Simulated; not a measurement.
# Cl6SnH2, PBE: a self-consistent calculation at fixed positions

Program: an electronic-structure code (development build), plane waves with its own PAW datasets. The cell is a known structure type with other elements put in, at an estimated volume. It was generated, and needn't be a real material.

## Input

Lengths are in Å, energies in eV and positions fractional. Keys for the starting density, mixing and convergence are left out.

```yaml
crystal:
  lattice:
    - [0.0, 4.634865, 4.634865]
    - [4.634865, 0.0, 4.634865]
    - [4.634865, 4.634865, 0.0]
  atoms:
    - { symbol: Cl, position: [0.74535, 0.25465, 0.25465] }
    - { symbol: Cl, position: [0.25465, 0.74535, 0.25465] }
    - { symbol: Cl, position: [0.25465, 0.74535, 0.74535] }
    - { symbol: Cl, position: [0.74535, 0.25465, 0.74535] }
    - { symbol: Cl, position: [0.25465, 0.25465, 0.74535] }
    - { symbol: Cl, position: [0.74535, 0.74535, 0.25465] }
    - { symbol: Sn, position: [0.5, 0.5, 0.5] }
    - { symbol: H, position: [0.25, 0.25, 0.25] }
    - { symbol: H, position: [0.75, 0.75, 0.75] }
kpoints:
  mp_grid: { grid: [4, 4, 4], shift: [0.0, 0.0, 0.0] }
magnetization:
  spin_polarized: false
scf:
  occupations: { method: fermi_dirac, width: 0.1432 }
  lower_state_search: "off"
hamiltonian:
  pseudopotentials: { kind: paw }
  xc: pbe
basis:
  ecutwfc: 420
```

## Result

- Free energy: -12529.0654 eV per cell, -1392.1184 eV per atom (its zero depends on the PAW datasets)
- Energy extrapolated to zero smearing: -12528.7610 eV per cell
- Valence electrons: 58
- k-points at the start of the run: 8
- Spin: not polarised

Electrons near each atom are the smooth valence density's integral over a sphere (radii in Å: Cl 1.28, Sn 1.40, H 0.66). The spheres may overlap, only waves up to 11 Å⁻¹ are summed, and the values aren't ionic charges.

| Atom | Electrons |
|---|---|
| Cl 1 | 6.22 |
| Cl 2 | 6.22 |
| Cl 3 | 6.22 |
| Cl 4 | 6.22 |
| Cl 5 | 6.22 |
| Cl 6 | 6.22 |
| Sn 7 | 12.95 |
| H 8 | 0.34 |
| H 9 | 0.34 |

Long-wave Fourier components of the smooth valence density, as the integral over the cell of the density times exp(-iG·r), in electrons:

| h k l | d, Å | Re | Im |
|---|---|---|---|
| 0 0 1 | 5.352 | -12.3 | 0.00 |
| 0 1 0 | 5.352 | -12.3 | 0.00 |
| 1 0 0 | 5.352 | -12.3 | 0.00 |
| 1 1 1 | 5.352 | -12.3 | 0.00 |
| 0 1 1 | 4.635 | 19.7 | 0.00 |
| 1 0 1 | 4.635 | 19.7 | 0.00 |
| 1 1 0 | 4.635 | 19.7 | 0.00 |
| 1 2 1 | 3.277 | 1.76 | 0.00 |
| 2 1 1 | 3.277 | 1.76 | 0.00 |
| 0 1 -1 | 3.277 | 1.76 | 0.00 |
| 1 0 -1 | 3.277 | 1.76 | 0.00 |
| 1 1 2 | 3.277 | 1.76 | 0.00 |
| 1 -1 0 | 3.277 | 1.76 | 0.00 |
| 0 1 2 | 2.795 | -7.42 | 0.00 |

This state isn't known to be the ground state.
